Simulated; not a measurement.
# Lu4Si3RuMn4, RPBE: a self-consistent calculation at fixed positions

Program: an electronic-structure code (development build), plane waves with its own PAW datasets. The cell is a crystal's, with a point defect. It was generated, and needn't be a real material.

## Input

Lengths are in Å, energies in eV and positions fractional. Keys for the starting density, mixing and convergence are left out.

```yaml
crystal:
  lattice:
    - [6.791266, 0.036543, -0.00474]
    - [0.021229, 3.936478, -0.004776]
    - [-0.005448, -0.00945, 7.791257]
  atoms:
    - { symbol: Lu, position: [0.031564, 0.297865, 0.669795] }
    - { symbol: Lu, position: [0.504527, 0.758624, 0.170298] }
    - { symbol: Lu, position: [0.536109, 0.244507, 0.823814] }
    - { symbol: Lu, position: [0.975529, 0.746826, 0.327005] }
    - { symbol: Si, position: [0.292821, 0.236693, 0.368946] }
    - { symbol: Ru, position: [0.215994, 0.815217, 0.881211] }
    - { symbol: Si, position: [0.80394, 0.303475, 0.077698] }
    - { symbol: Si, position: [0.708818, 0.784664, 0.604253] }
    - { symbol: Mn, position: [0.119545, 0.286132, 0.062293] }
    - { symbol: Mn, position: [0.352928, 0.739228, 0.563233] }
    - { symbol: Mn, position: [0.616559, 0.198501, 0.448209] }
    - { symbol: Mn, position: [0.885614, 0.708125, 0.945531] }
kpoints:
  mp_grid: { grid: [3, 5, 3], shift: [0.5, 0.0, 0.0] }
magnetization:
  spin_polarized: false
scf:
  occupations: { method: fermi_dirac }
  lower_state_search: "off"
hamiltonian:
  pseudopotentials: { kind: paw }
  xc: rpbe
basis:
  ecutwfc: 420
```

## Result

- Free energy: -82397.0043 eV per cell, -6866.4170 eV per atom (its zero depends on the PAW datasets)
- Energy extrapolated to zero smearing: -82396.7651 eV per cell
- Valence electrons: 188
- k-points at the start of the run: 23
- Spin: not polarised

Electrons near each atom are the smooth valence density's integral over a sphere (radii in Å: Lu 1.40, Si 1.40, Ru 1.40, Mn 1.40). The spheres may overlap, only waves up to 11 Å⁻¹ are summed, and the values aren't ionic charges.

| Atom | Electrons |
|---|---|
| Lu 1 | 22.98 |
| Lu 2 | 22.94 |
| Lu 3 | 23.00 |
| Lu 4 | 22.94 |
| Si 5 | 3.62 |
| Ru 6 | 15.33 |
| Si 7 | 4.26 |
| Si 8 | 3.75 |
| Mn 9 | 14.88 |
| Mn 10 | 14.60 |
| Mn 11 | 14.81 |
| Mn 12 | 15.10 |

Long-wave Fourier components of the smooth valence density, as its integral over the cell times exp(-iG·r), in electrons:

| h k l | d, Å | Re | Im |
|---|---|---|---|
| 0 0 1 | 7.791 | 8.33 | 8.52 |
| 1 0 0 | 6.791 | 4.24 | -8.39 |
| 1 0 -1 | 5.123 | -11.2 | -4.50 |
| 1 0 1 | 5.116 | 8.76 | -2.38 |
| 0 1 0 | 3.936 | -2.66 | 10.3 |
| 0 0 2 | 3.896 | -5.82 | 6.70 |
| 0 1 -1 | 3.517 | -41.8 | 9.29 |
| 0 1 1 | 3.510 | 37.7 | 3.31 |
| 1 1 0 | 3.422 | -6.14 | 2.96 |
| 2 0 0 | 3.396 | 56.2 | -14.6 |
| 1 -1 0 | 3.390 | -19.9 | -3.99 |
| 1 0 -2 | 3.381 | 16.9 | -3.78 |
| 1 0 2 | 3.377 | -12.6 | 0.10 |
| 1 1 -1 | 3.136 | -13.1 | -16.1 |

This state isn't known to be the ground state.
